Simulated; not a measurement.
# Se4Cl4Hg6, PBE: a self-consistent calculation at fixed positions

Program: an electronic-structure code (development build), plane waves with its own PAW datasets. The cell matches entry 1538505 of the Crystallography Open Database, at 1.030 times its volume per atom.

## Input

Lengths are in Å, energies in eV and positions fractional. Keys for the starting density, mixing and convergence are left out.

```yaml
crystal:
  lattice:
    - [-4.574124, 4.574124, 4.574124]
    - [4.574124, -4.574124, 4.574124]
    - [4.574124, 4.574124, -4.574124]
  atoms:
    - { symbol: Se, position: [0.548, 0.548, 0.548] }
    - { symbol: Se, position: [0.5, 0.0, 0.952] }
    - { symbol: Se, position: [0.952, 0.5, 0.0] }
    - { symbol: Se, position: [0.0, 0.952, 0.5] }
    - { symbol: Cl, position: [0.028, 0.028, 0.028] }
    - { symbol: Cl, position: [0.5, 0.0, 0.472] }
    - { symbol: Cl, position: [0.472, 0.5, 0.0] }
    - { symbol: Cl, position: [0.0, 0.472, 0.5] }
    - { symbol: Hg, position: [0.25, 0.555, 0.305] }
    - { symbol: Hg, position: [0.75, 0.945, 0.195] }
    - { symbol: Hg, position: [0.305, 0.25, 0.555] }
    - { symbol: Hg, position: [0.195, 0.75, 0.945] }
    - { symbol: Hg, position: [0.555, 0.305, 0.25] }
    - { symbol: Hg, position: [0.945, 0.195, 0.75] }
kpoints:
  mp_grid: { grid: [3, 3, 3], shift: [0.0, 0.0, 0.0] }
magnetization:
  spin_polarized: false
scf:
  occupations: { method: gaussian, width: 0.1097 }
  lower_state_search: "off"
hamiltonian:
  pseudopotentials: { kind: paw }
  xc: pbe
basis:
  ecutwfc: 420
```

## Result

- Free energy: -109081.1154 eV per cell, -7791.5082 eV per atom (its zero depends on the PAW datasets)
- Energy extrapolated to zero smearing: -109081.1154 eV per cell
- Valence electrons: 212
- k-points at the start of the run: 4
- Spin: not polarised

Electrons near each atom are the smooth valence density's integral over a sphere (radii in Å: Se 1.40, Cl 1.28, Hg 1.40). The spheres may overlap, only waves up to 11 Å⁻¹ are summed, and the values aren't ionic charges.

| Atom | Electrons |
|---|---|
| Se 1 | 15.02 |
| Se 2 | 15.02 |
| Se 3 | 15.02 |
| Se 4 | 15.02 |
| Cl 5 | 6.16 |
| Cl 6 | 6.16 |
| Cl 7 | 6.16 |
| Cl 8 | 6.16 |
| Hg 9 | 18.55 |
| Hg 10 | 18.55 |
| Hg 11 | 18.55 |
| Hg 12 | 18.55 |
| Hg 13 | 18.55 |
| Hg 14 | 18.55 |

Long-wave Fourier components of the smooth valence density, as its integral over the cell times exp(-iG·r), in electrons:

| h k l | d, Å | Re | Im |
|---|---|---|---|
| 0 0 1 | 6.469 | 0.00 | -15.0 |
| 0 1 0 | 6.469 | 0.00 | -15.0 |
| 0 1 -1 | 6.469 | 0.00 | 15.0 |
| 1 0 0 | 6.469 | 0.00 | -15.0 |
| 1 0 -1 | 6.469 | 0.00 | -15.0 |
| 1 -1 0 | 6.469 | 0.00 | 15.0 |
| 1 1 -1 | 4.574 | -54.5 | 0.00 |
| 1 -1 1 | 4.574 | -54.5 | 0.00 |
| 1 -1 -1 | 4.574 | -54.5 | 0.00 |
| 0 1 1 | 3.735 | 16.0 | 28.7 |
| 0 1 -2 | 3.735 | 16.0 | 28.7 |
| 0 2 -1 | 3.735 | -16.0 | 28.7 |
| 1 0 1 | 3.735 | 16.0 | 28.7 |
| 1 0 -2 | 3.735 | -16.0 | -28.7 |

This state isn't known to be the ground state.
